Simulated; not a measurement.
# SnAg2S3Ba, a composed functional: a self-consistent calculation at fixed positions

Program: an electronic-structure code (development build), plane waves with its own PAW datasets. The cell is a crystal's, with a point defect. It was generated, and needn't be a real material.

## Input

Lengths are in Å, energies in eV and positions fractional. Keys for the starting density, mixing and convergence are left out.

```yaml
crystal:
  lattice:
    - [-3.280623, 3.293522, 3.900114]
    - [3.466986, -3.336783, 4.095683]
    - [3.445672, 3.501832, -3.936959]
  atoms:
    - { symbol: Sn, position: [0.487791, 0.513648, 0.996724] }
    - { symbol: Ag, position: [0.748726, 0.287173, 0.52039] }
    - { symbol: Ag, position: [0.260508, 0.76573, 0.496901] }
    - { symbol: S, position: [0.553475, 0.550825, 0.37637] }
    - { symbol: S, position: [0.480182, 0.831766, 0.982425] }
    - { symbol: S, position: [0.128632, 0.1625, 0.64066] }
    - { symbol: Ba, position: [0.012349, 0.00866, 0.012321] }
kpoints:
  mp_grid: { grid: [4, 4, 4], shift: [0.5, 0.5, 0.5] }
magnetization:
  spin_polarized: false
scf:
  occupations: { method: methfessel_paxton, width: 0.0603 }
  lower_state_search: "off"
hamiltonian:
  pseudopotentials: { kind: paw }
  xc: { exchange: r2scan, correlation: pbesol }
total_charge: -1
basis:
  ecutwfc: 500
```

## Result

- Free energy: -29966.5125 eV per cell, -4280.9304 eV per atom (its zero depends on the PAW datasets)
- Energy extrapolated to zero smearing: -29966.5127 eV per cell
- Valence electrons: 81
- k-points at the start of the run: 32
- Spin: not polarised

Electrons near each atom are the smooth valence density's integral over a sphere (radii in Å: Sn 1.40, Ag 1.40, S 1.32, Ba 1.40). The spheres may overlap, only waves up to 11 Å⁻¹ are summed, and the values aren't ionic charges.

| Atom | Electrons |
|---|---|
| Sn 1 | 12.98 |
| Ag 2 | 18.06 |
| Ag 3 | 18.03 |
| S 4 | 5.67 |
| S 5 | 5.78 |
| S 6 | 5.56 |
| Ba 7 | 7.37 |

Long-wave Fourier components of the smooth valence density, as its integral over the cell times exp(-iG·r), in electrons:

| h k l | d, Å | Re | Im |
|---|---|---|---|
| 0 1 0 | 5.347 | -6.66 | 2.55 |
| 0 1 -1 | 5.206 | -4.80 | 1.62 |
| 1 0 0 | 5.142 | -11.7 | -3.60 |
| 1 0 -1 | 5.106 | -8.24 | -4.91 |
| 0 0 1 | 4.962 | -16.4 | 2.33 |
| 1 -1 0 | 4.726 | -8.67 | 1.50 |
| 1 1 -1 | 3.994 | -19.1 | 6.94 |
| 1 -1 -1 | 3.450 | 34.5 | 8.77 |
| 1 -1 1 | 3.394 | 33.2 | 5.54 |
| 1 1 0 | 3.149 | 38.2 | -13.0 |
| 0 2 -1 | 3.114 | 34.1 | -0.70 |
| 1 1 -2 | 3.075 | 36.7 | -7.47 |
| 2 0 -1 | 2.991 | 36.6 | 5.42 |
| 0 1 1 | 2.958 | 2.96 | 5.39 |

This state isn't known to be the ground state.
